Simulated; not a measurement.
# C2NH3, r2SCAN: a self-consistent calculation at fixed positions

Program: an electronic-structure code (development build), plane waves with its own PAW datasets. The system is an isolated atom, molecule or cluster in a periodic box.

## Input

Lengths are in Å, energies in eV and positions fractional. Keys for the starting density, mixing and convergence are left out.

```yaml
crystal:
  lattice:
    - [11.157686, 0.0, 0.0]
    - [0.0, 9.155566, 0.0]
    - [0.0, 0.0, 9.126634]
  atoms:
    - { symbol: C, position: [0.395509382, 0.531927594, 0.517304076] }
    - { symbol: "N", position: [0.502915182, 0.519040105, 0.57302985] }
    - { symbol: C, position: [0.606876353, 0.446793371, 0.492096502], spin: 2.0 }
    - { symbol: H, position: [0.37527435, 0.48546118, 0.410693227] }
    - { symbol: H, position: [0.329039089, 0.588287904, 0.589306773] }
    - { symbol: H, position: [0.670960911, 0.411712096, 0.55477837] }
kpoints:
  mp_grid: { grid: [1, 1, 1], shift: [0.0, 0.0, 0.0] }
magnetization:
  spin_polarized: true
scf:
  occupations: { method: fermi_dirac, width: 0.0195 }
hamiltonian:
  pseudopotentials: { kind: paw }
  xc: r2scan
basis:
  ecutwfc: 500
```

## Result

- Free energy: -931.0526 eV per cell, -155.1754 eV per atom (its zero depends on the PAW datasets)
- Energy extrapolated to zero smearing: -931.0526 eV per cell
- Valence electrons: 16
- k-points at the start of the run: 1
- Spin: collinear
- Total spin moment of the cell: about 2.0 μB

Electrons near each atom are the smooth valence density's integral over a sphere (radii in Å: C 1.06, N 1.02, H 0.66). The spheres may overlap, only waves up to 11 Å⁻¹ are summed, and the values aren't ionic charges. The spin moments are the program's own, from other spheres that don't overlap.

| Atom | Electrons | Spin moment, μB |
|---|---|---|
| C 1 | 4.63 | 0.08 |
| N 2 | 5.21 | 0.00 |
| C 3 | 3.91 | 0.24 |
| H 4 | 0.88 | 0.00 |
| H 5 | 0.84 | -0.01 |
| H 6 | 1.03 | 0.01 |

Long-wave Fourier components of the smooth valence density, as its integral over the cell times exp(-iG·r), in electrons:

| h k l | d, Å | Re | Im |
|---|---|---|---|
| 1 0 0 | 11.158 | -12.6 | -0.45 |
| 0 1 0 | 9.156 | -14.5 | 0.03 |
| 0 0 1 | 9.127 | -14.2 | 2.69 |
| 1 1 0 | 7.078 | 13.4 | 0.37 |
| 1 -1 0 | 7.078 | 9.62 | 0.68 |
| 1 0 1 | 7.064 | 11.3 | -2.04 |
| 1 0 -1 | 7.064 | 11.0 | 2.64 |
| 0 1 1 | 6.464 | 12.4 | -2.39 |
| 0 1 -1 | 6.464 | 13.4 | 2.52 |
| 1 1 1 | 5.593 | -11.6 | 2.17 |
| 1 1 -1 | 5.593 | -12.2 | -2.79 |
| 1 -1 1 | 5.593 | -9.02 | 1.38 |
| 1 -1 -1 | 5.593 | -7.94 | -2.31 |
| 2 0 0 | 5.579 | 5.30 | 0.56 |

This state isn't known to be the ground state.
